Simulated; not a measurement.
# BaMnAg2S4, LDA with spin-orbit coupling: a self-consistent calculation at fixed positions

Program: an electronic-structure code (development build), plane waves with its own PAW datasets. The cell is a known structure type with other elements put in, at an estimated volume. It was generated, and needn't be a real material.

## Input

Lengths are in Å, energies in eV and positions fractional. Keys for the starting density, mixing and convergence are left out.

```yaml
crystal:
  lattice:
    - [-3.4676662, 3.94935416, 3.33483643]
    - [3.4676662, -3.94935416, 3.33483643]
    - [3.4676662, 3.94935416, -3.33483643]
  atoms:
    - { symbol: Ba, position: [0.0, 0.0, 0.0] }
    - { symbol: Mn, position: [0.5, 0.0, 0.5], spin: 4.5, spin_axis: [-0.55711, 0.63449, 0.53577] }
    - { symbol: Ag, position: [0.2041, 0.5, 0.7041] }
    - { symbol: Ag, position: [0.7959, 0.5, 0.2959] }
    - { symbol: S, position: [0.5335, 0.3959, 0.5262] }
    - { symbol: S, position: [0.8697, 0.0073, 0.4738] }
    - { symbol: S, position: [0.4665, 0.9927, 0.8624] }
    - { symbol: S, position: [0.1303, 0.6041, 0.1376] }
kpoints:
  mp_grid: { grid: [4, 4, 4], shift: [0.5, 0.5, 0.5] }
magnetization:
  noncollinear: true
  spin_orbit: true
scf:
  occupations: { method: fermi_dirac }
hamiltonian:
  pseudopotentials: { kind: paw_fr }
  xc: lda
basis:
  ecutwfc: 420
```

## Result

- Free energy: -28029.6910 eV per cell, -3503.7114 eV per atom (its zero depends on the PAW datasets)
- Energy extrapolated to zero smearing: -28029.6132 eV per cell
- Valence electrons: 87
- k-points at the start of the run: 64
- Spin: spinor wavefunctions
- Total spin moment of the cell: about (0.0, 3.3, 0.1) μB

Electrons near each atom are the smooth valence density's integral over a sphere (radii in Å: Ba 1.40, Mn 1.40, Ag 1.40, S 1.32). The spheres may overlap, only waves up to 11 Å⁻¹ are summed, and the values aren't ionic charges. The spin moments are the program's own, under a smooth weight round each atom that overlaps its neighbours', so an atom can show some of a neighbour's spin and they needn't add up to the total.

| Atom | Electrons | Spin moment (x, y, z), μB |
|---|---|---|
| Ba 1 | 7.35 | 0.00, 0.01, 0.00 |
| Mn 2 | 14.43 | -0.01, 3.10, 0.05 |
| Ag 3 | 18.07 | 0.00, -0.04, 0.00 |
| Ag 4 | 18.07 | 0.00, -0.04, 0.00 |
| S 5 | 5.31 | 0.00, -0.01, 0.00 |
| S 6 | 5.31 | 0.00, -0.01, 0.00 |
| S 7 | 5.31 | 0.00, -0.01, 0.00 |
| S 8 | 5.31 | 0.00, -0.01, 0.00 |

Long-wave Fourier components of the smooth valence density, as its integral over the cell times exp(-iG·r), in electrons:

| h k l | d, Å | Re | Im |
|---|---|---|---|
| 0 0 1 | 5.212 | -18.7 | 0.00 |
| 1 -1 0 | 5.212 | -18.7 | 0.00 |
| 0 1 -1 | 5.096 | 0.21 | 0.00 |
| 1 0 0 | 5.096 | 0.21 | 0.00 |
| 0 1 0 | 4.807 | -11.1 | 0.00 |
| 1 0 -1 | 4.807 | -11.1 | 0.00 |
| 1 -1 1 | 3.949 | -15.5 | 0.00 |
| 1 -1 -1 | 3.468 | 33.1 | 0.00 |
| 1 1 -1 | 3.335 | 31.9 | 0.00 |
| 0 1 -2 | 3.052 | 34.7 | -8.25 |
| 1 0 1 | 3.052 | 34.7 | -8.25 |
| 1 -2 1 | 3.052 | 34.7 | -8.25 |
| 2 -1 0 | 3.052 | 34.7 | 8.25 |
| 0 1 1 | 2.867 | 1.13 | 5.18 |

This state isn't known to be the ground state.
